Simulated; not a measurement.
# NaWO3, a composed functional: a self-consistent calculation at fixed positions

Program: an electronic-structure code (development build), plane waves with its own PAW datasets. The cell matches entry 4124869 of the Crystallography Open Database, at 0.977 times its volume per atom.

## Input

Lengths are in Å, energies in eV and positions fractional. Keys for the starting density, mixing and convergence are left out.

```yaml
crystal:
  lattice:
    - [3.82978928, 0.0, 0.0]
    - [0.0, 3.82978928, 0.0]
    - [0.0, 0.0, 3.82978928]
  atoms:
    - { symbol: Na, position: [0.0, 0.0, 0.0] }
    - { symbol: W, position: [0.5, 0.5, 0.5] }
    - { symbol: O, position: [0.5, 0.5, 0.0] }
    - { symbol: O, position: [0.0, 0.5, 0.5] }
    - { symbol: O, position: [0.5, 0.0, 0.5] }
kpoints:
  mp_grid: { grid: [5, 5, 5], shift: [0.0, 0.0, 0.0] }
magnetization:
  spin_polarized: false
scf:
  occupations: { method: fermi_dirac }
  lower_state_search: "off"
hamiltonian:
  pseudopotentials: { kind: paw }
  xc:
    exchange: { pbe: { weight: 1.0, kappa: 0.659, mu: 0.2672 } }
    correlation: pbesol
basis:
  ecutwfc: 420
```

## Result

- Free energy: -13668.9178 eV per cell, -2733.7836 eV per atom (its zero depends on the PAW datasets)
- Energy extrapolated to zero smearing: -13668.8916 eV per cell
- Valence electrons: 41
- k-points at the start of the run: 10
- Spin: not polarised

Electrons near each atom are the smooth valence density's integral over a sphere (radii in Å: Na 1.40, W 1.40, O 0.95). The spheres may overlap, only waves up to 11 Å⁻¹ are summed, and the values aren't ionic charges.

| Atom | Electrons |
|---|---|
| Na 1 | 8.26 |
| W 2 | 13.65 |
| O 3 | 5.86 |
| O 4 | 5.86 |
| O 5 | 5.86 |

Long-wave Fourier components of the smooth valence density, as its integral over the cell times exp(-iG·r), in electrons:

| h k l | d, Å | Re | Im |
|---|---|---|---|
| 0 0 1 | 3.830 | -6.80 | 0.00 |
| 0 1 0 | 3.830 | -6.80 | 0.00 |
| 1 0 0 | 3.830 | -6.80 | 0.00 |
| 0 1 1 | 2.708 | 8.51 | 0.00 |
| 0 1 -1 | 2.708 | 8.51 | 0.00 |
| 1 0 1 | 2.708 | 8.51 | 0.00 |
| 1 0 -1 | 2.708 | 8.51 | 0.00 |
| 1 1 0 | 2.708 | 8.51 | 0.00 |
| 1 -1 0 | 2.708 | 8.51 | 0.00 |
| 1 1 1 | 2.211 | 11.3 | 0.00 |
| 1 1 -1 | 2.211 | 11.3 | 0.00 |
| 1 -1 1 | 2.211 | 11.3 | 0.00 |
| 1 -1 -1 | 2.211 | 11.3 | 0.00 |
| 0 0 2 | 1.915 | 17.4 | 0.00 |

This state isn't known to be the ground state.
